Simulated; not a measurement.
# ScV2O8K3, a composed functional: a self-consistent calculation at fixed positions

Program: an electronic-structure code (development build), plane waves with its own PAW datasets. The cell is strained, with displaced atoms. It was generated, and needn't be a real material.

## Input

Lengths are in Å, energies in eV and positions fractional. Keys for the starting density, mixing and convergence are left out.

```yaml
crystal:
  lattice:
    - [5.69179362, -0.0081336, -0.02587777]
    - [-2.85294072, 5.1558344, -0.10502175]
    - [-0.03355875, -0.17663846, 7.43886274]
  atoms:
    - { symbol: Sc, position: [0.99365854, 0.99313874, 0.50240935] }
    - { symbol: V, position: [0.65680039, 0.34111614, 0.75023308] }
    - { symbol: V, position: [0.33303609, 0.67157689, 0.25563216] }
    - { symbol: O, position: [0.66303696, 0.32656647, 0.96424428] }
    - { symbol: O, position: [0.33032152, 0.67912443, 0.03907078] }
    - { symbol: O, position: [0.33713243, 0.17090655, 0.65568282] }
    - { symbol: O, position: [0.82913044, 0.17578601, 0.67129799] }
    - { symbol: O, position: [0.83339048, 0.66442018, 0.66584149] }
    - { symbol: O, position: [0.17925613, 0.33393268, 0.32920712] }
    - { symbol: O, position: [0.17764345, 0.82860122, 0.32638791] }
    - { symbol: O, position: [0.67098436, 0.82973097, 0.33306588] }
    - { symbol: K, position: [0.66595813, 0.3475205, 0.30659341] }
    - { symbol: K, position: [0.32733221, 0.67572423, 0.69087082] }
    - { symbol: K, position: [0.00620638, 0.00592198, 0.00283393] }
kpoints:
  mp_grid: { grid: [4, 4, 3], shift: [0.5, 0.0, 0.5] }
magnetization:
  spin_polarized: false
scf:
  occupations: { method: fermi_dirac }
  lower_state_search: "off"
hamiltonian:
  pseudopotentials: { kind: paw }
  xc: { exchange: r2scan, correlation: pbe }
basis:
  ecutwfc: 500
```

## Result

- Free energy: -17168.0957 eV per cell, -1226.2925 eV per atom (its zero depends on the PAW datasets)
- Energy extrapolated to zero smearing: -17168.0957 eV per cell
- Valence electrons: 112
- k-points at the start of the run: 24
- Spin: not polarised

Electrons near each atom are the smooth valence density's integral over a sphere (radii in Å: Sc 1.40, V 1.40, O 0.95, K 1.40). The spheres may overlap, only waves up to 11 Å⁻¹ are summed, and the values aren't ionic charges.

| Atom | Electrons |
|---|---|
| Sc 1 | 9.90 |
| V 2 | 14.74 |
| V 3 | 14.95 |
| O 4 | 5.80 |
| O 5 | 5.79 |
| O 6 | 5.81 |
| O 7 | 5.74 |
| O 8 | 5.74 |
| O 9 | 5.70 |
| O 10 | 5.85 |
| O 11 | 5.79 |
| K 12 | 7.88 |
| K 13 | 7.87 |
| K 14 | 7.81 |

Long-wave Fourier components of the smooth valence density, as its integral over the cell times exp(-iG·r), in electrons:

| h k l | d, Å | Re | Im |
|---|---|---|---|
| 0 0 1 | 7.433 | -13.8 | -0.53 |
| 0 1 0 | 5.147 | -2.60 | 1.01 |
| 1 -1 0 | 4.988 | -2.13 | -1.90 |
| 1 0 0 | 4.974 | -3.23 | -0.70 |
| 0 1 -1 | 4.327 | -23.1 | -0.70 |
| 1 0 -1 | 4.194 | 11.0 | -0.18 |
| 1 -1 1 | 4.170 | 9.55 | -0.13 |
| 0 1 1 | 4.142 | 11.2 | -0.87 |
| 1 -1 -1 | 4.114 | -24.2 | 0.31 |
| 1 0 1 | 4.077 | -23.0 | 0.02 |
| 0 0 2 | 3.716 | -20.6 | -0.66 |
| 0 1 -2 | 3.082 | 16.3 | 0.18 |
| 1 0 -2 | 3.022 | 19.4 | 1.09 |
| 1 -1 2 | 3.001 | 17.8 | 0.63 |

This state isn't known to be the ground state.
